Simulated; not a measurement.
# S4InMo2, r2SCAN: a self-consistent calculation at fixed positions

Program: an electronic-structure code (development build), plane waves with its own PAW datasets. The cell is a known structure type with other elements put in, at an estimated volume. It was generated, and needn't be a real material.

## Input

Lengths are in Å, energies in eV and positions fractional. Keys for the starting density, mixing and convergence are left out.

```yaml
crystal:
  lattice:
    - [0.0, 3.368363, 0.0]
    - [6.192334, 0.0, 0.0]
    - [-2.78782, 1.684182, -6.065843]
  atoms:
    - { symbol: S, position: [0.3675, 0.9726, 0.265] }
    - { symbol: S, position: [0.6325, 0.0274, 0.735] }
    - { symbol: In, position: [0.0, 0.0, 0.0] }
    - { symbol: S, position: [0.8938, 0.4493, 0.2124] }
    - { symbol: S, position: [0.1062, 0.5507, 0.7876] }
    - { symbol: Mo, position: [0.2561, 0.6904, 0.4878] }
    - { symbol: Mo, position: [0.7439, 0.3096, 0.5122] }
kpoints:
  mp_grid: { grid: [6, 3, 3], shift: [0.5, 0.5, 0.5] }
magnetization:
  spin_polarized: false
scf:
  occupations: { method: fermi_dirac, width: 0.0312 }
  lower_state_search: "off"
hamiltonian:
  pseudopotentials: { kind: paw }
  xc: r2scan
basis:
  ecutwfc: 500
```

## Result

- Free energy: -19173.7940 eV per cell, -2739.1134 eV per atom (its zero depends on the PAW datasets)
- Energy extrapolated to zero smearing: -19173.7881 eV per cell
- Valence electrons: 65
- k-points at the start of the run: 27
- Spin: not polarised

Electrons near each atom are the smooth valence density's integral over a sphere (radii in Å: S 1.32, In 1.40, Mo 1.40). The spheres may overlap, only waves up to 11 Å⁻¹ are summed, and the values aren't ionic charges.

| Atom | Electrons |
|---|---|
| S 1 | 5.50 |
| S 2 | 5.50 |
| In 3 | 11.68 |
| S 4 | 5.49 |
| S 5 | 5.49 |
| Mo 6 | 12.56 |
| Mo 7 | 12.56 |

Long-wave Fourier components of the smooth valence density, as its integral over the cell times exp(-iG·r), in electrons:

| h k l | d, Å | Re | Im |
|---|---|---|---|
| 0 0 1 | 6.066 | -11.2 | 0.00 |
| 0 1 0 | 5.627 | 2.54 | 0.00 |
| 0 1 -1 | 5.400 | 15.6 | 0.00 |
| 0 1 1 | 3.466 | 13.3 | 0.00 |
| 0 1 -2 | 3.308 | 4.51 | 0.00 |
| 1 0 0 | 3.246 | 7.99 | 0.00 |
| 1 0 1 | 3.246 | 7.99 | 0.00 |
| 0 2 -1 | 3.092 | 15.5 | 0.00 |
| 0 0 2 | 3.033 | 12.9 | 0.00 |
| 1 1 0 | 2.958 | 16.1 | 0.00 |
| 1 -1 1 | 2.958 | 16.1 | 0.00 |
| 0 2 0 | 2.813 | 4.93 | 0.00 |
| 0 2 -2 | 2.700 | -12.3 | 0.00 |
| 1 1 1 | 2.685 | -12.8 | 0.00 |

This state isn't known to be the ground state.
